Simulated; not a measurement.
# MgInNi2, a composed functional: a self-consistent calculation at fixed positions

Program: an electronic-structure code (development build), plane waves with its own PAW datasets. The cell is a known structure type with other elements put in, then strained and with its atoms displaced. It was generated, and needn't be a real material.

## Input

Lengths are in Å, energies in eV and positions fractional. Keys for the starting density, mixing and convergence are left out.

```yaml
crystal:
  lattice:
    - [-0.101175, 3.191795, 3.192922]
    - [3.062798, -0.027637, 3.119385]
    - [3.044281, 3.099741, -0.00912]
  atoms:
    - { symbol: Mg, position: [0.572859, 0.452742, 0.481148] }
    - { symbol: In, position: [0.993442, 0.968818, 0.005323] }
    - { symbol: Ni, position: [0.221514, 0.261715, 0.223596] }
    - { symbol: Ni, position: [0.696806, 0.7806, 0.763835] }
kpoints:
  mp_grid: { grid: [5, 5, 5], shift: [0.0, 0.0, 0.5] }
magnetization:
  spin_polarized: false
scf:
  occupations: { method: fermi_dirac }
  lower_state_search: "off"
hamiltonian:
  pseudopotentials: { kind: paw }
  xc: { exchange: rpbe, correlation: pbe }
basis:
  ecutwfc: 420
```

## Result

- Free energy: -19222.5958 eV per cell, -4805.6490 eV per atom (its zero depends on the PAW datasets)
- Energy extrapolated to zero smearing: -19222.5563 eV per cell
- Valence electrons: 59
- k-points at the start of the run: 63
- Spin: not polarised

Electrons near each atom are the smooth valence density's integral over a sphere (radii in Å: Mg 1.40, In 1.40, Ni 1.38). The spheres may overlap, only waves up to 11 Å⁻¹ are summed, and the values aren't ionic charges.

| Atom | Electrons |
|---|---|
| Mg 1 | 9.24 |
| In 2 | 11.66 |
| Ni 3 | 17.56 |
| Ni 4 | 17.59 |

Long-wave Fourier components of the smooth valence density, as its integral over the cell times exp(-iG·r), in electrons:

| h k l | d, Å | Re | Im |
|---|---|---|---|
| 1 0 0 | 3.730 | -0.29 | 3.24 |
| 0 1 0 | 3.616 | 2.97 | -0.80 |
| 0 0 1 | 3.587 | 4.80 | -1.05 |
| 1 1 1 | 3.572 | -2.31 | 1.56 |
| 1 1 0 | 3.159 | -12.9 | -2.76 |
| 1 0 1 | 3.157 | -11.9 | -10.6 |
| 0 1 1 | 3.102 | -12.8 | 6.77 |
| 1 -1 0 | 2.256 | 31.0 | 3.60 |
| 2 1 1 | 2.256 | 31.7 | 7.76 |
| 1 0 -1 | 2.243 | 32.5 | 1.92 |
| 0 1 -1 | 2.212 | 33.5 | -1.58 |
| 1 2 1 | 2.185 | 32.9 | 4.26 |
| 1 1 2 | 2.172 | 32.5 | 5.74 |
| 2 0 1 | 1.937 | 1.07 | 4.55 |

This state isn't known to be the ground state.
